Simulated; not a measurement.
# V2Be2Si2Cl, a composed functional: a self-consistent calculation at fixed positions

Program: an electronic-structure code (development build), plane waves with its own PAW datasets. The cell is a crystal's, with a point defect. It was generated, and needn't be a real material.

## Input

Lengths are in Å, energies in eV and positions fractional. Keys for the starting density, mixing and convergence are left out.

```yaml
crystal:
  lattice:
    - [3.812384, -0.055513, -0.058514]
    - [-0.055513, 3.912741, -0.106289]
    - [-0.11421, -0.207458, 7.690625]
  atoms:
    - { symbol: V, position: [0.995406, 0.967118, 0.988872] }
    - { symbol: V, position: [0.501179, 0.522632, 0.981971] }
    - { symbol: Be, position: [0.504077, 0.969909, 0.626959] }
    - { symbol: Be, position: [0.012293, 0.515718, 0.349585] }
    - { symbol: Si, position: [0.484637, 0.970733, 0.253649] }
    - { symbol: Si, position: [0.997747, 0.498685, 0.73667] }
    - { symbol: Cl, position: [0.497212, 0.509428, 0.433822] }
kpoints:
  mp_grid: { grid: [5, 5, 3], shift: [0.5, 0.5, 0.5] }
magnetization:
  spin_polarized: false
scf:
  occupations: { method: fermi_dirac }
  lower_state_search: "off"
hamiltonian:
  pseudopotentials: { kind: paw }
  xc:
    exchange: { pbe: { weight: 1.0, kappa: 0.514, mu: 0.1159 } }
    correlation: pbe
basis:
  ecutwfc: 420
```

## Result

- Free energy: -8215.9843 eV per cell, -1173.7120 eV per atom (its zero depends on the PAW datasets)
- Energy extrapolated to zero smearing: -8215.8800 eV per cell
- Valence electrons: 45
- k-points at the start of the run: 38
- Spin: not polarised

Electrons near each atom are the smooth valence density's integral over a sphere (radii in Å: V 1.40, Be 1.31, Si 1.40, Cl 1.28). The spheres may overlap, only waves up to 11 Å⁻¹ are summed, and the values aren't ionic charges.

| Atom | Electrons |
|---|---|
| V 1 | 12.01 |
| V 2 | 12.05 |
| Be 3 | 1.36 |
| Be 4 | 2.02 |
| Si 5 | 3.30 |
| Si 6 | 3.15 |
| Cl 7 | 6.50 |

Long-wave Fourier components of the smooth valence density, as its integral over the cell times exp(-iG·r), in electrons:

| h k l | d, Å | Re | Im |
|---|---|---|---|
| 0 0 1 | 7.679 | 15.8 | -0.44 |
| 0 1 0 | 3.907 | -4.72 | 4.33 |
| 0 0 2 | 3.840 | 18.1 | 6.52 |
| 1 0 0 | 3.810 | -4.30 | 0.06 |
| 0 1 -1 | 3.562 | 3.66 | 3.76 |
| 1 0 -1 | 3.456 | 3.89 | -2.68 |
| 0 1 1 | 3.408 | 3.62 | 2.20 |
| 1 0 1 | 3.371 | 3.22 | 3.37 |
| 0 1 -2 | 2.817 | -1.36 | 6.20 |
| 1 -1 0 | 2.769 | 16.1 | 0.07 |
| 1 0 -2 | 2.748 | -2.01 | 2.75 |
| 1 1 0 | 2.688 | 15.7 | 0.33 |
| 0 1 2 | 2.667 | -2.38 | -0.48 |
| 1 0 2 | 2.663 | -1.79 | -2.08 |

This state isn't known to be the ground state.
